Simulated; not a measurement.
# Sb4As2S4P4Cu2Y2, PBE: a self-consistent calculation at fixed positions

Program: an electronic-structure code (development build), plane waves with its own PAW datasets. The cell is a stack of two films. It was generated, and needn't be a real material.

## Input

Lengths are in Å, energies in eV and positions fractional. Keys for the starting density, mixing and convergence are left out.

```yaml
crystal:
  lattice:
    - [3.824031, 0.018043, -0.0056]
    - [0.051944, 10.962306, 0.025709]
    - [-0.013559, 0.02162, 9.349465]
  atoms:
    - { symbol: Sb, position: [0.846002, 0.415637, 0.408524] }
    - { symbol: Sb, position: [0.349538, 0.046872, 0.325068] }
    - { symbol: Sb, position: [0.351449, 0.690817, 0.566686] }
    - { symbol: Sb, position: [0.862602, 0.771557, 0.165873] }
    - { symbol: As, position: [0.342465, 0.302744, 0.511166] }
    - { symbol: As, position: [0.841131, 0.174051, 0.219593] }
    - { symbol: S, position: [0.360568, 0.368567, 0.038271] }
    - { symbol: S, position: [0.342407, 0.913685, 0.096472] }
    - { symbol: S, position: [0.364692, 0.61628, 0.288189] }
    - { symbol: S, position: [0.842384, 0.856879, 0.443411] }
    - { symbol: P, position: [0.925337, 0.345793, 0.89416] }
    - { symbol: P, position: [0.429101, 0.344745, 0.723096] }
    - { symbol: Cu, position: [0.934263, 0.846487, 0.895849] }
    - { symbol: Cu, position: [0.4209, 0.847355, 0.721024] }
    - { symbol: "Y", position: [0.411105, 0.105973, 0.894049] }
    - { symbol: "Y", position: [0.923516, 0.581085, 0.725399] }
    - { symbol: P, position: [0.441022, 0.681695, 0.90489] }
    - { symbol: P, position: [0.905042, 0.003445, 0.723127] }
kpoints:
  mp_grid: { grid: [5, 2, 2], shift: [0.0, 0.0, 0.5] }
magnetization:
  spin_polarized: false
scf:
  occupations: { method: fermi_dirac }
  lower_state_search: "off"
hamiltonian:
  pseudopotentials: { kind: paw }
  xc: pbe
basis:
  ecutwfc: 420
```

## Result

- Free energy: -63227.5154 eV per cell, -3512.6397 eV per atom (its zero depends on the PAW datasets)
- Energy extrapolated to zero smearing: -63227.3595 eV per cell
- Valence electrons: 194
- k-points at the start of the run: 10
- Spin: not polarised

Electrons near each atom are the smooth valence density's integral over a sphere (radii in Å: Sb 1.40, As 1.40, S 1.32, P 1.39, Cu 1.40, Y 1.40). The spheres may overlap, only waves up to 11 Å⁻¹ are summed, and the values aren't ionic charges.

| Atom | Electrons |
|---|---|
| Sb 1 | 13.15 |
| Sb 2 | 13.10 |
| Sb 3 | 13.36 |
| Sb 4 | 13.02 |
| As 5 | 14.55 |
| As 6 | 14.01 |
| S 7 | 5.28 |
| S 8 | 5.47 |
| S 9 | 5.19 |
| S 10 | 5.14 |
| P 11 | 4.59 |
| P 12 | 4.83 |
| Cu 13 | 18.67 |
| Cu 14 | 18.81 |
| Y 15 | 8.81 |
| Y 16 | 9.12 |
| P 17 | 4.44 |
| P 18 | 4.51 |

Long-wave Fourier components of the smooth valence density, as its integral over the cell times exp(-iG·r), in electrons:

| h k l | d, Å | Re | Im |
|---|---|---|---|
| 0 1 0 | 10.962 | 18.1 | 22.1 |
| 0 0 1 | 9.349 | -8.69 | 8.34 |
| 0 1 1 | 7.130 | -4.91 | 10.2 |
| 0 1 -1 | 7.097 | 50.1 | 14.0 |
| 0 2 0 | 5.481 | -28.2 | 25.8 |
| 0 2 1 | 4.738 | -24.1 | -1.64 |
| 0 2 -1 | 4.719 | 19.4 | 6.92 |
| 0 0 2 | 4.675 | -15.8 | 13.1 |
| 0 1 2 | 4.307 | -7.61 | -4.46 |
| 0 1 -2 | 4.293 | -33.4 | -21.1 |
| 1 0 0 | 3.824 | -3.82 | -6.80 |
| 0 3 0 | 3.654 | -11.9 | -11.9 |
| 1 1 0 | 3.621 | -7.02 | 0.45 |
| 1 -1 0 | 3.600 | -4.43 | -9.87 |

This state isn't known to be the ground state.
